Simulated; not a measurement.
# Be2, a composed functional: a self-consistent calculation at fixed positions

Program: an electronic-structure code (development build), plane waves with its own PAW datasets. The cell matches entry 9012030 of the Crystallography Open Database, at 1.045 times its volume per atom.

## Input

Lengths are in Å, energies in eV and positions fractional. Keys for the starting density, mixing and convergence are left out.

```yaml
crystal:
  lattice:
    - [2.36476489, 0.0, 0.0]
    - [-1.18238245, 2.04794729, 0.0]
    - [0.0, 0.0, 3.68385714]
  atoms:
    - { symbol: Be, position: [0.33333, 0.66667, 0.25] }
    - { symbol: Be, position: [0.66666, 0.33333, 0.75] }
kpoints:
  mp_grid: { grid: [9, 9, 5], shift: [0.0, 0.0, 0.5] }
magnetization:
  spin_polarized: false
scf:
  occupations: { method: fermi_dirac }
  lower_state_search: "off"
hamiltonian:
  pseudopotentials: { kind: paw }
  xc: { exchange: r2scan, correlation: pbe }
basis:
  ecutwfc: 500
```

## Result

- Free energy: -186.7166 eV per cell, -93.3583 eV per atom (its zero depends on the PAW datasets)
- Energy extrapolated to zero smearing: -186.7145 eV per cell
- Valence electrons: 4
- k-points at the start of the run: 36
- Spin: not polarised

Electrons near each atom are the smooth valence density's integral over a sphere (radii in Å: Be 1.31). The spheres may overlap, only waves up to 11 Å⁻¹ are summed, and the values aren't ionic charges.

| Atom | Electrons |
|---|---|
| Be 1 | 2.13 |
| Be 2 | 2.13 |

Long-wave Fourier components of the smooth valence density, as its integral over the cell times exp(-iG·r), in electrons:

| h k l | d, Å | Re | Im |
|---|---|---|---|
| 0 1 0 | 2.048 | -0.09 | 0.00 |
| 1 0 0 | 2.048 | -0.09 | 0.00 |
| 1 -1 0 | 2.048 | -0.09 | 0.00 |
| 0 0 2 | 1.842 | 0.08 | 0.00 |
| 0 1 1 | 1.790 | -0.11 | 0.00 |
| 0 1 -1 | 1.790 | 0.11 | 0.00 |
| 1 0 1 | 1.790 | 0.11 | 0.00 |
| 1 0 -1 | 1.790 | -0.11 | 0.00 |
| 1 -1 1 | 1.790 | -0.11 | 0.00 |
| 1 -1 -1 | 1.790 | 0.11 | 0.00 |
| 0 1 2 | 1.369 | -0.04 | 0.00 |
| 0 1 -2 | 1.369 | -0.04 | 0.00 |
| 1 0 2 | 1.369 | -0.04 | 0.00 |
| 1 0 -2 | 1.369 | -0.04 | 0.00 |

This state isn't known to be the ground state.
